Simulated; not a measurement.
# Ba2I2F2, a composed functional: a self-consistent calculation at fixed positions

Program: an electronic-structure code (development build), plane waves with its own PAW datasets. The cell matches entry 9011175 of the Crystallography Open Database, at 1.001 times its volume per atom.

## Input

Lengths are in Å, energies in eV and positions fractional. Keys for the starting density, mixing and convergence are left out.

```yaml
crystal:
  lattice:
    - [4.65593, 0.0, 0.0]
    - [0.0, 4.65593, 0.0]
    - [0.0, 0.0, 7.965302]
  atoms:
    - { symbol: Ba, position: [0.25, 0.25, 0.1704] }
    - { symbol: Ba, position: [0.75, 0.75, 0.8296] }
    - { symbol: I, position: [0.25, 0.25, 0.6522] }
    - { symbol: I, position: [0.75, 0.75, 0.3478] }
    - { symbol: F, position: [0.75, 0.25, 0.0] }
    - { symbol: F, position: [0.25, 0.75, 0.0] }
kpoints:
  mp_grid: { grid: [2, 2, 1], shift: [0, 0, 0] }
magnetization:
  spin_polarized: false
scf:
  occupations: { method: fermi_dirac }
hamiltonian:
  pseudopotentials: { kind: paw }
  xc:
    exchange: pbe
    correlation: pbe
    exx: { coeff: 0.458, omega: 0.263 }
basis:
  ecutwfc: 420
```

## Result

The hybrid ran on the mesh above. Its free energy and density were then corrected to a 4×4×3 mesh, by adding the change that a PBE run showed between the two meshes.

- Free energy: -28588.5707 eV per cell, -4764.7618 eV per atom (its zero depends on the PAW datasets)
- Valence electrons: 68
- k-points at the start of the run: 3
- Spin: not polarised

Electrons near each atom are the smooth valence density's integral over a sphere (radii in Å: Ba 1.40, I 1.40, F 0.96). The spheres may overlap, only waves up to 11 Å⁻¹ are summed, and the values aren't ionic charges.

| Atom | Electrons |
|---|---|
| Ba 1 | 7.30 |
| Ba 2 | 7.30 |
| I 3 | 15.18 |
| I 4 | 15.18 |
| F 5 | 6.77 |
| F 6 | 6.77 |

Long-wave Fourier components of the smooth valence density, as its integral over the cell times exp(-iG·r), in electrons:

| h k l | d, Å | Re | Im |
|---|---|---|---|
| 0 0 1 | 7.965 | 3.48 | 0.00 |
| 0 1 1 | 4.020 | 11.4 | 0.00 |
| 0 1 -1 | 4.020 | -11.4 | 0.00 |
| 1 0 1 | 4.020 | 11.4 | 0.00 |
| 1 0 -1 | 4.020 | -11.4 | 0.00 |
| 0 0 2 | 3.983 | -1.45 | 0.00 |
| 1 1 0 | 3.292 | -18.2 | 0.00 |
| 1 -1 0 | 3.292 | 18.2 | 0.00 |
| 1 1 1 | 3.043 | 19.7 | 0.00 |
| 1 1 -1 | 3.043 | 19.7 | 0.00 |
| 1 -1 1 | 3.043 | -19.7 | 0.00 |
| 1 -1 -1 | 3.043 | -19.7 | 0.00 |
| 0 1 2 | 3.026 | -25.1 | 0.00 |
| 0 1 -2 | 3.026 | 25.1 | 0.00 |

This state isn't known to be the ground state.
